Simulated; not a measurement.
# Rh4Ti4As4, r2SCAN: a self-consistent calculation at fixed positions

Program: an electronic-structure code (development build), plane waves with its own PAW datasets. The cell is disordered. It was generated, and needn't be a real material.

## Input

Lengths are in Å, energies in eV and positions fractional. Keys for the starting density, mixing and convergence are left out.

```yaml
crystal:
  lattice:
    - [7.063549, 0.724312, -0.147484]
    - [0.172939, 5.610079, -1.29431]
    - [0.826899, -0.908262, 4.783871]
  atoms:
    - { symbol: Rh, position: [0.361386, 0.412919, 0.010787] }
    - { symbol: Rh, position: [0.245796, 0.891922, 0.267784] }
    - { symbol: Rh, position: [0.458553, 0.644041, 0.693338] }
    - { symbol: Rh, position: [0.692461, 0.113601, 0.710957] }
    - { symbol: Ti, position: [0.91277, 0.837078, 0.099661] }
    - { symbol: Ti, position: [0.172917, 0.036861, 0.847261] }
    - { symbol: Ti, position: [0.176826, 0.393592, 0.562697] }
    - { symbol: Ti, position: [0.571004, 0.179648, 0.263574] }
    - { symbol: As, position: [0.822047, 0.431719, 0.514354] }
    - { symbol: As, position: [0.886887, 0.395089, 0.040775] }
    - { symbol: As, position: [0.607577, 0.660289, 0.103455] }
    - { symbol: As, position: [0.962798, 0.766919, 0.552635] }
kpoints:
  mp_grid: { grid: [3, 4, 4], shift: [0.5, 0.0, 0.5] }
magnetization:
  spin_polarized: false
scf:
  occupations: { method: fermi_dirac, width: 0.0323 }
  lower_state_search: "off"
hamiltonian:
  pseudopotentials: { kind: paw }
  xc: r2scan
basis:
  ecutwfc: 500
```

## Result

- Free energy: -55136.4204 eV per cell, -4594.7017 eV per atom (its zero depends on the PAW datasets)
- Energy extrapolated to zero smearing: -55136.4036 eV per cell
- Valence electrons: 176
- k-points at the start of the run: 24
- Spin: not polarised

Electrons near each atom are the smooth valence density's integral over a sphere (radii in Å: Rh 1.40, Ti 1.40, As 1.40). The spheres may overlap, only waves up to 11 Å⁻¹ are summed, and the values aren't ionic charges.

| Atom | Electrons |
|---|---|
| Rh 1 | 16.63 |
| Rh 2 | 16.53 |
| Rh 3 | 16.54 |
| Rh 4 | 16.54 |
| Ti 5 | 11.29 |
| Ti 6 | 11.16 |
| Ti 7 | 11.06 |
| Ti 8 | 11.06 |
| As 9 | 14.78 |
| As 10 | 14.84 |
| As 11 | 14.73 |
| As 12 | 14.87 |

Long-wave Fourier components of the smooth valence density, as the integral over the cell of the density times exp(-iG·r), in electrons:

| h k l | d, Å | Re | Im |
|---|---|---|---|
| 1 0 0 | 6.900 | -1.72 | 7.24 |
| 0 1 0 | 5.191 | -15.1 | 4.97 |
| 1 1 0 | 4.619 | 15.0 | -2.79 |
| 0 0 1 | 4.455 | 5.32 | 2.59 |
| 0 1 -1 | 4.405 | -9.30 | 0.24 |
| 1 0 1 | 4.133 | -13.9 | -4.17 |
| 1 -1 0 | 3.797 | 1.02 | -10.8 |
| 1 -1 1 | 3.755 | -0.95 | 10.1 |
| 1 1 -1 | 3.673 | 9.58 | -12.8 |
| 2 0 0 | 3.450 | -6.27 | 10.7 |
| 1 0 -1 | 3.445 | -9.62 | -3.41 |
| 2 1 0 | 3.184 | -17.7 | -6.56 |
| 2 0 1 | 3.033 | 4.72 | 8.72 |
| 1 1 1 | 2.882 | -3.31 | -2.79 |

This state isn't known to be the ground state.
